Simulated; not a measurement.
# Cu, r2SCAN: a self-consistent calculation at fixed positions

Program: an electronic-structure code (development build), plane waves with its own PAW datasets. The system is an isolated atom, molecule or cluster in a periodic box.

## Input

Lengths are in Å, energies in eV and positions fractional. Keys for the starting density, mixing and convergence are left out.

```yaml
crystal:
  lattice:
    - [9.995504, 0.0, 0.0]
    - [0.0, 8.934852, 0.0]
    - [0.0, 0.0, 10.348135]
  atoms:
    - { symbol: Cu, position: [0.942312, 0.303585, 0.909345] }
kpoints:
  mp_grid: { grid: [1, 1, 1], shift: [0.0, 0.0, 0.0] }
magnetization:
  spin_polarized: false
scf:
  occupations: { method: fermi_dirac }
  lower_state_search: "off"
hamiltonian:
  pseudopotentials: { kind: paw }
  xc: r2scan
basis:
  ecutwfc: 500
```

## Result

- Free energy: -6627.0422 eV per cell, -6627.0422 eV per atom (its zero depends on the PAW datasets)
- Energy extrapolated to zero smearing: -6626.9672 eV per cell
- Valence electrons: 19
- k-points at the start of the run: 1
- Spin: not polarised

Electrons near each atom are the smooth valence density's integral over a sphere (radii in Å: Cu 1.40). The spheres may overlap, only waves up to 11 Å⁻¹ are summed, and the values aren't ionic charges.

| Atom | Electrons |
|---|---|
| Cu 1 | 17.92 |

Long-wave Fourier components of the smooth valence density, as its integral over the cell times exp(-iG·r), in electrons:

| h k l | d, Å | Re | Im |
|---|---|---|---|
| 0 0 1 | 10.348 | 15.6 | 9.96 |
| 1 0 0 | 9.995 | 17.2 | 6.54 |
| 0 1 0 | 8.935 | -6.05 | -17.3 |
| 1 0 1 | 7.189 | 10.7 | 14.4 |
| 1 0 -1 | 7.189 | 17.6 | -3.70 |
| 0 1 1 | 6.763 | 4.12 | -17.4 |
| 0 1 -1 | 6.763 | -14.1 | -11.0 |
| 1 1 0 | 6.661 | 0.46 | -17.8 |
| 1 -1 0 | 6.661 | -11.5 | 13.6 |
| 1 1 1 | 5.601 | 9.76 | -14.4 |
| 1 1 -1 | 5.601 | -9.00 | -14.9 |
| 1 -1 1 | 5.601 | -16.6 | 5.18 |
| 1 -1 -1 | 5.601 | -2.25 | 17.2 |
| 0 0 2 | 5.174 | 7.18 | 15.6 |

This state isn't known to be the ground state.
